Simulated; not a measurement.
# Sn2Zr6, r2SCAN: a self-consistent calculation at fixed positions

Program: an electronic-structure code (development build), plane waves with its own PAW datasets. The cell is a known structure type with other elements put in, at an estimated volume, with no exact symmetry. It was generated, and needn't be a real material.

## Input

Lengths are in Å, energies in eV and positions fractional. Keys for the starting density, mixing and convergence are left out.

```yaml
crystal:
  lattice:
    - [5.82594485, -0.03318766, -0.08023726]
    - [-0.03318766, 5.64553521, 0.02920242]
    - [-0.08023726, 0.02920242, 5.73494891]
  atoms:
    - { symbol: Sn, position: [0.051664, 0.997358, 0.086099] }
    - { symbol: Sn, position: [0.46973, 0.496111, 0.486584] }
    - { symbol: Zr, position: [0.253417, 0.004596, 0.467755] }
    - { symbol: Zr, position: [0.548671, 0.780233, 0.018039] }
    - { symbol: Zr, position: [0.758128, 0.015261, 0.475261] }
    - { symbol: Zr, position: [0.446569, 0.270748, 0.980622] }
    - { symbol: Zr, position: [0.047091, 0.485079, 0.690823] }
    - { symbol: Zr, position: [0.974603, 0.445901, 0.213814] }
kpoints:
  mp_grid: { grid: [3, 3, 3], shift: [0.0, 0.5, 0.5] }
magnetization:
  spin_polarized: false
scf:
  occupations: { method: fermi_dirac }
  lower_state_search: "off"
hamiltonian:
  pseudopotentials: { kind: paw }
  xc: r2scan
basis:
  ecutwfc: 500
```

## Result

- Free energy: -37247.2368 eV per cell, -4655.9046 eV per atom (its zero depends on the PAW datasets)
- Energy extrapolated to zero smearing: -37247.0826 eV per cell
- Valence electrons: 100
- k-points at the start of the run: 14
- Spin: not polarised

Electrons near each atom are the smooth valence density's integral over a sphere (radii in Å: Sn 1.40, Zr 1.40). The spheres may overlap, only waves up to 11 Å⁻¹ are summed, and the values aren't ionic charges.

| Atom | Electrons |
|---|---|
| Sn 1 | 12.66 |
| Sn 2 | 12.43 |
| Zr 3 | 10.24 |
| Zr 4 | 9.99 |
| Zr 5 | 10.05 |
| Zr 6 | 10.09 |
| Zr 7 | 10.06 |
| Zr 8 | 10.13 |

Long-wave Fourier components of the smooth valence density, as its integral over the cell times exp(-iG·r), in electrons:

| h k l | d, Å | Re | Im |
|---|---|---|---|
| 1 0 0 | 5.824 | 0.35 | -7.71 |
| 0 0 1 | 5.733 | -2.81 | -11.0 |
| 0 1 0 | 5.645 | 1.15 | -5.57 |
| 1 0 -1 | 4.143 | 0.18 | 4.86 |
| 1 -1 0 | 4.077 | 8.71 | 3.50 |
| 0 1 1 | 4.043 | 4.75 | -6.66 |
| 1 1 0 | 4.031 | 0.27 | -2.45 |
| 1 0 1 | 4.030 | 3.82 | -4.78 |
| 0 1 -1 | 4.002 | 5.04 | 8.53 |
| 1 -1 -1 | 3.365 | 4.60 | 0.00 |
| 1 1 -1 | 3.316 | 1.91 | 0.65 |
| 1 -1 1 | 3.281 | 1.65 | -8.08 |
| 1 1 1 | 3.279 | -12.6 | -9.97 |
| 2 0 0 | 2.912 | 21.8 | -2.17 |

This state isn't known to be the ground state.
